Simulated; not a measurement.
# O8K4As4, PBE: a self-consistent calculation at fixed positions

Program: an electronic-structure code (development build), plane waves with its own PAW datasets. The cell is strained, with displaced atoms. It was generated, and needn't be a real material.

## Input

Lengths are in Å, energies in eV and positions fractional. Keys for the starting density, mixing and convergence are left out.

```yaml
crystal:
  lattice:
    - [7.188348, 0.027956, -0.084945]
    - [0.029243, 7.390915, 0.023015]
    - [-0.064048, 0.01659, 5.273083]
  atoms:
    - { symbol: O, position: [0.304259, 0.048805, 0.211776] }
    - { symbol: O, position: [0.721026, 0.935523, 0.729241] }
    - { symbol: O, position: [0.27696, 0.432727, 0.76657] }
    - { symbol: O, position: [0.72019, 0.550734, 0.219682] }
    - { symbol: K, position: [0.357219, 0.413157, 0.242313] }
    - { symbol: K, position: [0.626095, 0.590529, 0.735889] }
    - { symbol: K, position: [0.342035, 0.122546, 0.739036] }
    - { symbol: K, position: [0.647212, 0.911476, 0.24519] }
    - { symbol: O, position: [0.258011, 0.68424, 0.027466] }
    - { symbol: O, position: [0.714017, 0.235469, 0.453372] }
    - { symbol: O, position: [0.770022, 0.22639, 0.998089] }
    - { symbol: O, position: [0.270669, 0.769078, 0.486777] }
    - { symbol: As, position: [0.144448, 0.90868, 0.282385] }
    - { symbol: As, position: [0.85867, 0.107889, 0.771829] }
    - { symbol: As, position: [0.147717, 0.621112, 0.77363] }
    - { symbol: As, position: [0.848814, 0.387711, 0.250151] }
kpoints:
  mp_grid: { grid: [3, 3, 4], shift: [0.0, 0.5, 0.5] }
magnetization:
  spin_polarized: false
scf:
  occupations: { method: fermi_dirac }
  lower_state_search: "off"
hamiltonian:
  pseudopotentials: { kind: paw }
  xc: pbe
basis:
  ecutwfc: 420
```

## Result

- Free energy: -30115.8398 eV per cell, -1882.2400 eV per atom (its zero depends on the PAW datasets)
- Energy extrapolated to zero smearing: -30115.8398 eV per cell
- Valence electrons: 144
- k-points at the start of the run: 18
- Spin: not polarised

Electrons near each atom are the smooth valence density's integral over a sphere (radii in Å: O 0.95, K 1.40, As 1.40). The spheres may overlap, only waves up to 11 Å⁻¹ are summed, and the values aren't ionic charges.

| Atom | Electrons |
|---|---|
| O 1 | 5.85 |
| O 2 | 5.82 |
| O 3 | 5.82 |
| O 4 | 5.99 |
| K 5 | 7.93 |
| K 6 | 7.86 |
| K 7 | 7.92 |
| K 8 | 7.89 |
| O 9 | 5.85 |
| O 10 | 5.66 |
| O 11 | 5.93 |
| O 12 | 5.75 |
| As 13 | 15.50 |
| As 14 | 15.82 |
| As 15 | 15.79 |
| As 16 | 16.00 |

Long-wave Fourier components of the smooth valence density, as the integral over the cell of the density times exp(-iG·r), in electrons:

| h k l | d, Å | Re | Im |
|---|---|---|---|
| 0 1 0 | 7.391 | 0.59 | -2.25 |
| 1 0 0 | 7.187 | 7.05 | -0.80 |
| 0 0 1 | 5.272 | 2.77 | -2.78 |
| 1 1 0 | 5.173 | 28.3 | 2.20 |
| 1 -1 0 | 5.132 | -23.5 | 3.10 |
| 0 1 1 | 4.305 | -6.33 | -2.81 |
| 1 0 -1 | 4.300 | 0.41 | -1.24 |
| 0 1 -1 | 4.279 | -4.18 | -1.69 |
| 1 0 1 | 4.203 | 4.61 | 2.00 |
| 1 -1 -1 | 3.718 | 28.3 | 1.52 |
| 1 1 -1 | 3.716 | 29.2 | 5.15 |
| 0 2 0 | 3.695 | 14.4 | -4.89 |
| 1 1 1 | 3.669 | -30.5 | 1.35 |
| 1 -1 1 | 3.638 | -30.0 | 11.8 |

This state isn't known to be the ground state.
